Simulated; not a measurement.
# PrSi2Co2, r2SCAN: a self-consistent calculation at fixed positions

Program: an electronic-structure code (development build), plane waves with its own PAW datasets. The cell is a known structure type with other elements put in, at an estimated volume. It was generated, and needn't be a real material.

## Input

Lengths are in Å, energies in eV and positions fractional. Keys for the starting density, mixing and convergence are left out.

```yaml
crystal:
  lattice:
    - [0.0, 3.964036, 0.0]
    - [3.964036, 0.0, 0.0]
    - [1.982018, 1.982018, -4.97231]
  atoms:
    - { symbol: Pr, position: [0.0, 0.0, 0.0] }
    - { symbol: Si, position: [0.38, 0.38, 0.24] }
    - { symbol: Si, position: [0.62, 0.62, 0.76] }
    - { symbol: Co, position: [0.75, 0.25, 0.5] }
    - { symbol: Co, position: [0.25, 0.75, 0.5] }
kpoints:
  mp_grid: { grid: [5, 5, 4], shift: [0.0, 0.0, 0.0] }
magnetization:
  spin_polarized: false
scf:
  occupations: { method: fermi_dirac }
  lower_state_search: standard
hamiltonian:
  pseudopotentials: { kind: paw }
  xc: r2scan
basis:
  ecutwfc: 500
```

## Result

- Free energy: -18491.9929 eV per cell, -3698.3986 eV per atom (its zero depends on the PAW datasets)
- Energy extrapolated to zero smearing: -18491.8515 eV per cell
- Valence electrons: 55
- k-points at the start of the run: 33
- Spin: not polarised

Electrons near each atom are the smooth valence density's integral over a sphere (radii in Å: Pr 1.40, Si 1.40, Co 1.39). The spheres may overlap, only waves up to 11 Å⁻¹ are summed, and the values aren't ionic charges.

| Atom | Electrons |
|---|---|
| Pr 1 | 10.45 |
| Si 2 | 3.72 |
| Si 3 | 3.72 |
| Co 4 | 16.86 |
| Co 5 | 16.86 |

Long-wave Fourier components of the smooth valence density, as its integral over the cell times exp(-iG·r), in electrons:

| h k l | d, Å | Re | Im |
|---|---|---|---|
| 0 0 1 | 4.972 | -20.7 | 0.00 |
| 0 1 0 | 3.682 | 4.64 | 0.00 |
| 0 1 1 | 3.682 | 4.64 | 0.00 |
| 1 0 0 | 3.682 | 4.64 | 0.00 |
| 1 0 1 | 3.682 | 4.64 | 0.00 |
| 1 1 1 | 2.803 | -17.7 | 0.00 |
| 1 -1 0 | 2.803 | -17.7 | 0.00 |
| 0 1 2 | 2.543 | 4.93 | 0.00 |
| 0 1 -1 | 2.543 | 4.93 | 0.00 |
| 1 0 2 | 2.543 | 4.93 | 0.00 |
| 1 0 -1 | 2.543 | 4.93 | 0.00 |
| 0 0 2 | 2.486 | 25.4 | 0.00 |
| 1 1 0 | 2.442 | 26.2 | 0.00 |
| 1 1 2 | 2.442 | 26.2 | 0.00 |

This state isn't known to be the ground state.
